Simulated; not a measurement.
# Ga2F6, a composed functional: a self-consistent calculation at fixed positions

Program: an electronic-structure code (development build), plane waves with its own PAW datasets. The cell is a known structure type with other elements put in, at an estimated volume. It was generated, and needn't be a real material.

## Input

Lengths are in Å, energies in eV and positions fractional. Keys for the starting density, mixing and convergence are left out.

```yaml
crystal:
  lattice:
    - [3.221214, 1.859768, 2.849752]
    - [-3.221214, 1.859768, 2.849752]
    - [0.0, -3.719536, 2.849752]
  atoms:
    - { symbol: Ga, position: [0.2755, 0.2755, 0.2755] }
    - { symbol: Ga, position: [0.7245, 0.7245, 0.7245] }
    - { symbol: F, position: [0.7963, 0.2414, 0.7963] }
    - { symbol: F, position: [0.7963, 0.7963, 0.2414] }
    - { symbol: F, position: [0.2414, 0.7963, 0.7963] }
    - { symbol: F, position: [0.2037, 0.7586, 0.2037] }
    - { symbol: F, position: [0.7586, 0.2037, 0.2037] }
    - { symbol: F, position: [0.2037, 0.2037, 0.7586] }
kpoints:
  mp_grid: { grid: [4, 4, 4], shift: [0.0, 0.0, 0.0] }
magnetization:
  spin_polarized: false
scf:
  occupations: { method: fermi_dirac, width: 0.034 }
  lower_state_search: "off"
hamiltonian:
  pseudopotentials: { kind: paw }
  xc: { exchange: r2scan, correlation: pbe }
basis:
  ecutwfc: 500
```

## Result

- Free energy: -12425.3889 eV per cell, -1553.1736 eV per atom (its zero depends on the PAW datasets)
- Energy extrapolated to zero smearing: -12425.3731 eV per cell
- Valence electrons: 68
- k-points at the start of the run: 13
- Spin: not polarised

Electrons near each atom are the smooth valence density's integral over a sphere (radii in Å: Ga 1.40, F 0.96). The spheres may overlap, only waves up to 11 Å⁻¹ are summed, and the values aren't ionic charges.

| Atom | Electrons |
|---|---|
| Ga 1 | 11.11 |
| Ga 2 | 11.11 |
| F 3 | 6.63 |
| F 4 | 6.63 |
| F 5 | 6.63 |
| F 6 | 6.63 |
| F 7 | 6.63 |
| F 8 | 6.63 |

Long-wave Fourier components of the smooth valence density, as its integral over the cell times exp(-iG·r), in electrons:

| h k l | d, Å | Re | Im |
|---|---|---|---|
| 0 0 1 | 4.672 | 4.54 | 0.00 |
| 0 1 0 | 4.672 | 4.54 | 0.00 |
| 1 0 0 | 4.672 | 4.54 | 0.00 |
| 0 1 1 | 3.393 | -4.89 | 0.00 |
| 1 0 1 | 3.393 | -4.89 | 0.00 |
| 1 1 0 | 3.393 | -4.89 | 0.00 |
| 0 1 -1 | 3.221 | 8.18 | 0.00 |
| 1 -1 0 | 3.221 | 8.18 | 0.00 |
| 1 0 -1 | 3.221 | 8.18 | 0.00 |
| 1 1 1 | 2.850 | 23.9 | 0.00 |
| 1 1 -1 | 2.652 | -7.58 | 0.00 |
| 1 -1 1 | 2.652 | -7.58 | 0.00 |
| 1 -1 -1 | 2.652 | -7.58 | 0.00 |
| 0 0 2 | 2.336 | -39.4 | 0.00 |

This state isn't known to be the ground state.
